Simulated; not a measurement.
# Re2Sn4La2, a composed functional: a self-consistent calculation at fixed positions

Program: an electronic-structure code (development build), plane waves with its own PAW datasets. The cell is a known structure type with other elements put in, then strained and with its atoms displaced. It was generated, and needn't be a real material.

## Input

Lengths are in Å, energies in eV and positions fractional. Keys for the starting density, mixing and convergence are left out.

```yaml
crystal:
  lattice:
    - [4.280794, 0.000629, -0.002102]
    - [0.000629, 4.2607, 0.016488]
    - [-0.004944, 0.038775, 10.00192]
  atoms:
    - { symbol: Re, position: [0.76666, 0.160831, 0.001241] }
    - { symbol: Re, position: [0.271915, 0.790318, 0.977619] }
    - { symbol: Sn, position: [0.297607, 0.256116, 0.158662] }
    - { symbol: Sn, position: [0.800785, 0.753191, 0.860655] }
    - { symbol: La, position: [0.238381, 0.240804, 0.732494] }
    - { symbol: La, position: [0.801465, 0.724987, 0.24273] }
    - { symbol: Sn, position: [0.778789, 0.271074, 0.519466] }
    - { symbol: Sn, position: [0.20069, 0.735983, 0.501407] }
kpoints:
  mp_grid: { grid: [3, 3, 1], shift: [0, 0, 0] }
magnetization:
  spin_polarized: false
scf:
  occupations: { method: fermi_dirac }
hamiltonian:
  pseudopotentials: { kind: paw }
  xc: { preset: r2scan0, exx: 0.06 }
basis:
  ecutwfc: 500
```

## Result

The hybrid ran on the mesh above. Its free energy and density were then corrected to a 4×4×2 mesh, by adding the change that an r2SCAN run showed between the two meshes.

- Free energy: -58440.4722 eV per cell, -7305.0590 eV per atom (its zero depends on the PAW datasets)
- Valence electrons: 108
- k-points at the start of the run: 5
- Spin: not polarised

Electrons near each atom are the smooth valence density's integral over a sphere (radii in Å: Re 1.40, Sn 1.40, La 1.40). The spheres may overlap, only waves up to 11 Å⁻¹ are summed, and the values aren't ionic charges.

| Atom | Electrons |
|---|---|
| Re 1 | 14.05 |
| Re 2 | 13.98 |
| Sn 3 | 12.65 |
| Sn 4 | 13.18 |
| La 5 | 8.38 |
| La 6 | 8.33 |
| Sn 7 | 12.44 |
| Sn 8 | 12.42 |

Long-wave Fourier components of the smooth valence density, as its integral over the cell times exp(-iG·r), in electrons:

| h k l | d, Å | Re | Im |
|---|---|---|---|
| 0 0 1 | 10.002 | 16.8 | 2.60 |
| 0 0 2 | 5.001 | 24.4 | -1.27 |
| 1 0 0 | 4.281 | 7.43 | -0.06 |
| 0 1 0 | 4.261 | 5.53 | 1.26 |
| 1 0 -1 | 3.937 | -1.19 | -1.73 |
| 1 0 1 | 3.934 | -8.18 | 5.20 |
| 0 1 1 | 3.931 | 5.43 | 4.85 |
| 0 1 -1 | 3.909 | 15.1 | 1.05 |
| 0 0 3 | 3.334 | -15.3 | 10.3 |
| 0 1 2 | 3.256 | -15.8 | 4.41 |
| 1 0 -2 | 3.254 | 14.4 | -1.53 |
| 1 0 2 | 3.250 | -8.94 | 6.58 |
| 0 1 -2 | 3.231 | 27.1 | 1.70 |
| 1 1 0 | 3.020 | 7.12 | 6.83 |

This state isn't known to be the ground state.
